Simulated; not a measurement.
# Ir8, r2SCAN: a self-consistent calculation at fixed positions

Program: an electronic-structure code (development build), plane waves with its own PAW datasets. The cell is strained, with displaced atoms. It was generated, and needn't be a real material.

## Input

Lengths are in Å, energies in eV and positions fractional. Keys for the starting density, mixing and convergence are left out.

```yaml
crystal:
  lattice:
    - [-3.74828, -0.00681, 0.025373]
    - [1.84289, 3.743247, 5.546794]
    - [1.893637, 3.754663, -1.873457]
  atoms:
    - { symbol: Ir, position: [0.03012, 0.00425, 0.012915] }
    - { symbol: Ir, position: [0.973123, 0.50405, 0.482328] }
    - { symbol: Ir, position: [0.47337, 0.748315, 0.242151] }
    - { symbol: Ir, position: [0.715734, 0.124299, 0.337477] }
    - { symbol: Ir, position: [0.488806, 0.245547, 0.763874] }
    - { symbol: Ir, position: [0.284903, 0.377347, 0.153982] }
    - { symbol: Ir, position: [0.774036, 0.638312, 0.843956] }
    - { symbol: Ir, position: [0.230138, 0.874624, 0.636537] }
kpoints:
  mp_grid: { grid: [5, 3, 4], shift: [0.0, 0.0, 0.0] }
magnetization:
  spin_polarized: false
scf:
  occupations: { method: fermi_dirac, width: 0.0115 }
  lower_state_search: "off"
hamiltonian:
  pseudopotentials: { kind: paw }
  xc: r2scan
basis:
  ecutwfc: 500
```

## Result

- Free energy: -95586.6730 eV per cell, -11948.3341 eV per atom (its zero depends on the PAW datasets)
- Energy extrapolated to zero smearing: -95586.6717 eV per cell
- Valence electrons: 136
- k-points at the start of the run: 31
- Spin: not polarised

Electrons near each atom are the smooth valence density's integral over a sphere (radii in Å: Ir 1.40). The spheres may overlap, only waves up to 11 Å⁻¹ are summed, and the values aren't ionic charges.

| Atom | Electrons |
|---|---|
| Ir 1 | 16.70 |
| Ir 2 | 16.59 |
| Ir 3 | 16.70 |
| Ir 4 | 16.71 |
| Ir 5 | 16.56 |
| Ir 6 | 16.64 |
| Ir 7 | 16.64 |
| Ir 8 | 16.65 |

Long-wave Fourier components of the smooth valence density, as its integral over the cell times exp(-iG·r), in electrons:

| h k l | d, Å | Re | Im |
|---|---|---|---|
| 0 1 0 | 6.642 | 1.05 | 1.06 |
| 0 0 1 | 4.151 | 1.10 | -3.58 |
| 0 1 1 | 3.748 | 0.53 | -1.25 |
| 1 -1 -1 | 3.357 | -4.96 | -2.41 |
| 1 0 0 | 3.348 | -1.90 | -2.86 |
| 0 1 -1 | 3.329 | 8.13 | -2.27 |
| 0 2 0 | 3.321 | -1.47 | -1.83 |
| 1 0 -1 | 3.285 | -0.14 | -6.69 |
| 1 -1 0 | 3.247 | -0.75 | -8.75 |
| 1 1 0 | 2.785 | 0.15 | 1.98 |
| 0 2 1 | 2.777 | -1.42 | -4.49 |
| 1 -2 -1 | 2.772 | -0.27 | 0.52 |
| 1 1 -1 | 2.655 | 0.68 | 4.35 |
| 1 -2 0 | 2.619 | 0.02 | 0.78 |

This state isn't known to be the ground state.
